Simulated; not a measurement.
# Ba2Ti2O6, r2SCAN: a self-consistent calculation at fixed positions

Program: an electronic-structure code (development build), plane waves with its own PAW datasets. The cell matches entry 9015236 of the Crystallography Open Database, at 1.048 times its volume per atom.

## Input

Lengths are in Å, energies in eV and positions fractional. Keys for the starting density, mixing and convergence are left out.

```yaml
crystal:
  lattice:
    - [4.06712451, 0.0, 0.0]
    - [0.02228673, 8.13420839, 0.0]
    - [0.01114336, 0.01111289, 4.06709404]
  atoms:
    - { symbol: Ba, position: [0.0, 0.0, 0.0] }
    - { symbol: Ba, position: [0.0, 0.5, 0.0] }
    - { symbol: Ti, position: [0.4853, 0.24265, 0.4853] }
    - { symbol: Ti, position: [0.4853, 0.74265, 0.4853] }
    - { symbol: O, position: [0.5088, 0.2544, 0.0185] }
    - { symbol: O, position: [0.5088, 0.7544, 0.0185] }
    - { symbol: O, position: [0.0185, 0.2544, 0.5088] }
    - { symbol: O, position: [0.0185, 0.7544, 0.5088] }
    - { symbol: O, position: [0.5088, 0.00925, 0.5088] }
    - { symbol: O, position: [0.5088, 0.50925, 0.5088] }
kpoints:
  mp_grid: { grid: [5, 3, 5], shift: [0.0, 0.5, 0.0] }
magnetization:
  spin_polarized: false
scf:
  occupations: { method: methfessel_paxton, width: 0.0263 }
hamiltonian:
  pseudopotentials: { kind: paw }
  xc: r2scan
basis:
  ecutwfc: 500
```

## Result

- Free energy: -20367.5831 eV per cell, -2036.7583 eV per atom (its zero depends on the PAW datasets)
- Energy extrapolated to zero smearing: -20367.5831 eV per cell
- Valence electrons: 80
- k-points at the start of the run: 24
- Spin: not polarised

Electrons near each atom are the smooth valence density's integral over a sphere (radii in Å: Ba 1.40, Ti 1.40, O 0.95). The spheres may overlap, only waves up to 11 Å⁻¹ are summed, and the values aren't ionic charges.

| Atom | Electrons |
|---|---|
| Ba 1 | 7.40 |
| Ba 2 | 7.40 |
| Ti 3 | 11.64 |
| Ti 4 | 11.64 |
| O 5 | 5.72 |
| O 6 | 5.72 |
| O 7 | 5.72 |
| O 8 | 5.72 |
| O 9 | 5.72 |
| O 10 | 5.72 |

Long-wave Fourier components of the smooth valence density, as its integral over the cell times exp(-iG·r), in electrons:

| h k l | d, Å | Re | Im |
|---|---|---|---|
| 0 0 1 | 4.067 | -17.1 | -1.70 |
| 1 0 0 | 4.067 | -17.1 | -1.70 |
| 0 2 0 | 4.067 | -17.1 | -1.70 |
| 1 0 1 | 2.880 | 11.2 | 4.69 |
| 0 2 1 | 2.880 | 11.2 | 4.69 |
| 1 2 0 | 2.880 | 11.2 | 4.69 |
| 1 0 -1 | 2.872 | 11.2 | 0.00 |
| 0 2 -1 | 2.872 | 11.2 | 0.00 |
| 1 -2 0 | 2.872 | 11.2 | 0.00 |
| 1 2 1 | 2.355 | 14.5 | -8.31 |
| 1 2 -1 | 2.346 | 14.5 | -2.78 |
| 1 -2 -1 | 2.346 | 14.5 | 2.78 |
| 1 -2 1 | 2.346 | 14.5 | -2.78 |
| 0 0 2 | 2.034 | 30.0 | -1.08 |

This state isn't known to be the ground state.
